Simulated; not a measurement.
# Pd2NdGe2, a composed functional: a self-consistent calculation at fixed positions

Program: an electronic-structure code (development build), plane waves with its own PAW datasets. The cell is a known structure type with other elements put in, at an estimated volume. It was generated, and needn't be a real material.

## Input

Lengths are in Å, energies in eV and positions fractional. Keys for the starting density, mixing and convergence are left out.

```yaml
crystal:
  lattice:
    - [0.0, 4.311979, 0.0]
    - [4.311979, 0.0, 0.0]
    - [2.15599, 2.15599, -5.073732]
  atoms:
    - { symbol: Pd, position: [0.75, 0.25, 0.5] }
    - { symbol: Pd, position: [0.25, 0.75, 0.5] }
    - { symbol: Nd, position: [0.0, 0.0, 0.0] }
    - { symbol: Ge, position: [0.375, 0.375, 0.25] }
    - { symbol: Ge, position: [0.625, 0.625, 0.75] }
kpoints:
  mp_grid: { grid: [5, 5, 4], shift: [0.0, 0.0, 0.0] }
magnetization:
  spin_polarized: false
scf:
  occupations: { method: fermi_dirac }
  lower_state_search: "off"
hamiltonian:
  pseudopotentials: { kind: paw }
  xc: { exchange: { pbe: 0.62, rpbe: 0.38 }, correlation: lda }
basis:
  ecutwfc: 420
```

## Result

- Free energy: -30125.8025 eV per cell, -6025.1605 eV per atom (its zero depends on the PAW datasets)
- Energy extrapolated to zero smearing: -30125.5324 eV per cell
- Valence electrons: 78
- k-points at the start of the run: 33
- Spin: not polarised

Electrons near each atom are the smooth valence density's integral over a sphere (radii in Å: Pd 1.40, Nd 1.40, Ge 1.40). The spheres may overlap, only waves up to 11 Å⁻¹ are summed, and the values aren't ionic charges.

| Atom | Electrons |
|---|---|
| Pd 1 | 17.53 |
| Pd 2 | 17.53 |
| Nd 3 | 11.53 |
| Ge 4 | 13.25 |
| Ge 5 | 13.25 |

Long-wave Fourier components of the smooth valence density, as its integral over the cell times exp(-iG·r), in electrons:

| h k l | d, Å | Re | Im |
|---|---|---|---|
| 0 0 1 | 5.074 | -20.3 | 0.00 |
| 0 1 0 | 3.969 | -6.99 | 0.00 |
| 0 1 1 | 3.969 | -7.00 | 0.00 |
| 1 0 0 | 3.969 | -6.99 | 0.00 |
| 1 0 1 | 3.969 | -7.00 | 0.00 |
| 1 1 1 | 3.049 | 2.52 | 0.00 |
| 1 -1 0 | 3.049 | 2.51 | 0.00 |
| 0 1 -1 | 2.661 | 18.3 | 0.00 |
| 1 0 2 | 2.661 | 18.3 | 0.00 |
| 1 0 -1 | 2.661 | 18.3 | 0.00 |
| 0 1 2 | 2.661 | 18.3 | 0.00 |
| 1 1 0 | 2.613 | 26.1 | 0.00 |
| 1 1 2 | 2.613 | 26.1 | 0.00 |
| 1 -1 1 | 2.613 | 26.1 | 0.00 |

This state isn't known to be the ground state.
